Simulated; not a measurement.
# Ba6Co2, r2SCAN: a self-consistent calculation at fixed positions

Program: an electronic-structure code (development build), plane waves with its own PAW datasets. The cell is a known structure type with other elements put in, at an estimated volume. It was generated, and needn't be a real material.

## Input

Lengths are in Å, energies in eV and positions fractional. Keys for the starting density, mixing and convergence are left out.

```yaml
crystal:
  lattice:
    - [4.1433735, 0.0, 0.0]
    - [2.07168675, -6.86761075, 0.0]
    - [0.0, 0.0, -11.3404272]
  atoms:
    - { symbol: Ba, position: [0.135, 0.73, 0.943] }
    - { symbol: Ba, position: [0.865, 0.27, 0.443] }
    - { symbol: Ba, position: [0.865, 0.27, 0.057] }
    - { symbol: Ba, position: [0.135, 0.73, 0.557] }
    - { symbol: Co, position: [0.74, 0.52, 0.75] }
    - { symbol: Co, position: [0.26, 0.48, 0.25] }
    - { symbol: Ba, position: [0.424, 0.152, 0.75] }
    - { symbol: Ba, position: [0.576, 0.848, 0.25] }
kpoints:
  mp_grid: { grid: [5, 3, 2], shift: [0.5, 0.0, 0.0] }
magnetization:
  spin_polarized: false
scf:
  occupations: { method: fermi_dirac }
  lower_state_search: "off"
hamiltonian:
  pseudopotentials: { kind: paw }
  xc: r2scan
basis:
  ecutwfc: 500
```

## Result

- Free energy: -46045.4641 eV per cell, -5755.6830 eV per atom (its zero depends on the PAW datasets)
- Energy extrapolated to zero smearing: -46045.2694 eV per cell
- Valence electrons: 94
- k-points at the start of the run: 16
- Spin: not polarised

Electrons near each atom are the smooth valence density's integral over a sphere (radii in Å: Ba 1.40, Co 1.39). The spheres may overlap, only waves up to 11 Å⁻¹ are summed, and the values aren't ionic charges.

| Atom | Electrons |
|---|---|
| Ba 1 | 7.37 |
| Ba 2 | 7.37 |
| Ba 3 | 7.37 |
| Ba 4 | 7.37 |
| Co 5 | 16.20 |
| Co 6 | 16.20 |
| Ba 7 | 7.38 |
| Ba 8 | 7.38 |

Long-wave Fourier components of the smooth valence density, as its integral over the cell times exp(-iG·r), in electrons:

| h k l | d, Å | Re | Im |
|---|---|---|---|
| 0 1 0 | 6.868 | -26.9 | 0.00 |
| 0 1 1 | 5.874 | -2.21 | 0.00 |
| 0 1 -1 | 5.874 | 2.21 | 0.00 |
| 0 0 2 | 5.670 | -24.2 | 0.00 |
| 0 1 2 | 4.372 | 20.7 | 0.00 |
| 0 1 -2 | 4.372 | 20.7 | 0.00 |
| 1 0 0 | 3.967 | 2.47 | 0.00 |
| 1 1 0 | 3.967 | 2.46 | 0.00 |
| 1 0 1 | 3.744 | -18.6 | 0.00 |
| 1 0 -1 | 3.744 | 18.6 | 0.00 |
| 1 1 1 | 3.744 | 18.6 | 0.00 |
| 1 1 -1 | 3.744 | -18.6 | 0.00 |
| 0 2 0 | 3.434 | 6.99 | 0.00 |
| 0 1 3 | 3.312 | -17.2 | 0.00 |

This state isn't known to be the ground state.
